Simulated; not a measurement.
# Bi4O10Ge2, PBE: a self-consistent calculation at fixed positions

Program: an electronic-structure code (development build), plane waves with its own PAW datasets. The cell is strained, with displaced atoms. It was generated, and needn't be a real material.

## Input

Lengths are in Å, energies in eV and positions fractional. Keys for the starting density, mixing and convergence are left out.

```yaml
crystal:
  lattice:
    - [0.060758, 5.172992, 0.036955]
    - [7.441246, -2.49985, -0.083832]
    - [0.044852, -0.036168, -5.35356]
  atoms:
    - { symbol: Bi, position: [0.383235, 0.337287, 0.75027] }
    - { symbol: Bi, position: [0.600218, 0.663224, 0.255316] }
    - { symbol: Bi, position: [0.054674, 0.663626, 0.75081] }
    - { symbol: Bi, position: [0.943216, 0.331583, 0.248207] }
    - { symbol: O, position: [0.59707, 0.003324, 0.47576] }
    - { symbol: O, position: [0.415955, 0.00124, 0.968798] }
    - { symbol: O, position: [0.273625, 0.189655, 0.332042] }
    - { symbol: O, position: [0.736124, 0.810889, 0.834607] }
    - { symbol: O, position: [0.077689, 0.809309, 0.340177] }
    - { symbol: O, position: [0.924654, 0.191471, 0.831085] }
    - { symbol: Ge, position: [0.676522, 0.000132, 0.781968] }
    - { symbol: Ge, position: [0.33216, 0.005299, 0.283265] }
    - { symbol: O, position: [0.735266, 0.505877, 0.532632] }
    - { symbol: O, position: [0.272421, 0.505816, 0.02444] }
    - { symbol: O, position: [0.228034, 0.496313, 0.527199] }
    - { symbol: O, position: [0.786522, 0.507547, 0.027511] }
kpoints:
  mp_grid: { grid: [4, 3, 4], shift: [0.5, 0.5, 0.5] }
magnetization:
  spin_polarized: false
scf:
  occupations: { method: fermi_dirac }
  lower_state_search: "off"
hamiltonian:
  pseudopotentials: { kind: paw }
  xc: pbe
basis:
  ecutwfc: 420
```

## Result

- Free energy: -63844.5916 eV per cell, -3990.2870 eV per atom (its zero depends on the PAW datasets)
- Energy extrapolated to zero smearing: -63844.5916 eV per cell
- Valence electrons: 148
- k-points at the start of the run: 24
- Spin: not polarised

Electrons near each atom are the smooth valence density's integral over a sphere (radii in Å: Bi 1.40, O 0.95, Ge 1.40). The spheres may overlap, only waves up to 11 Å⁻¹ are summed, and the values aren't ionic charges.

| Atom | Electrons |
|---|---|
| Bi 1 | 12.91 |
| Bi 2 | 12.85 |
| Bi 3 | 12.93 |
| Bi 4 | 12.83 |
| O 5 | 5.96 |
| O 6 | 5.92 |
| O 7 | 5.91 |
| O 8 | 5.87 |
| O 9 | 5.77 |
| O 10 | 5.82 |
| Ge 11 | 16.23 |
| Ge 12 | 15.95 |
| O 13 | 5.79 |
| O 14 | 5.79 |
| O 15 | 5.82 |
| O 16 | 5.79 |

Long-wave Fourier components of the smooth valence density, as the integral over the cell of the density times exp(-iG·r), in electrons:

| h k l | d, Å | Re | Im |
|---|---|---|---|
| 0 1 0 | 7.469 | -4.25 | -0.18 |
| 0 0 1 | 5.353 | -0.45 | 0.68 |
| 1 0 0 | 4.923 | -7.25 | -0.18 |
| 1 -1 0 | 4.852 | -7.88 | 1.38 |
| 0 1 1 | 4.387 | -0.71 | -0.28 |
| 0 1 -1 | 4.315 | 0.39 | 0.28 |
| 0 2 0 | 3.735 | 17.9 | -2.16 |
| 1 0 -1 | 3.638 | 12.1 | 4.23 |
| 1 1 0 | 3.630 | -27.1 | 1.03 |
| 1 -1 -1 | 3.629 | 11.0 | 5.49 |
| 1 0 1 | 3.609 | -11.1 | 6.72 |
| 1 -1 1 | 3.561 | -12.3 | 6.27 |
| 1 -2 0 | 3.546 | -25.9 | -0.32 |
| 0 2 1 | 3.088 | -1.13 | 0.73 |

This state isn't known to be the ground state.
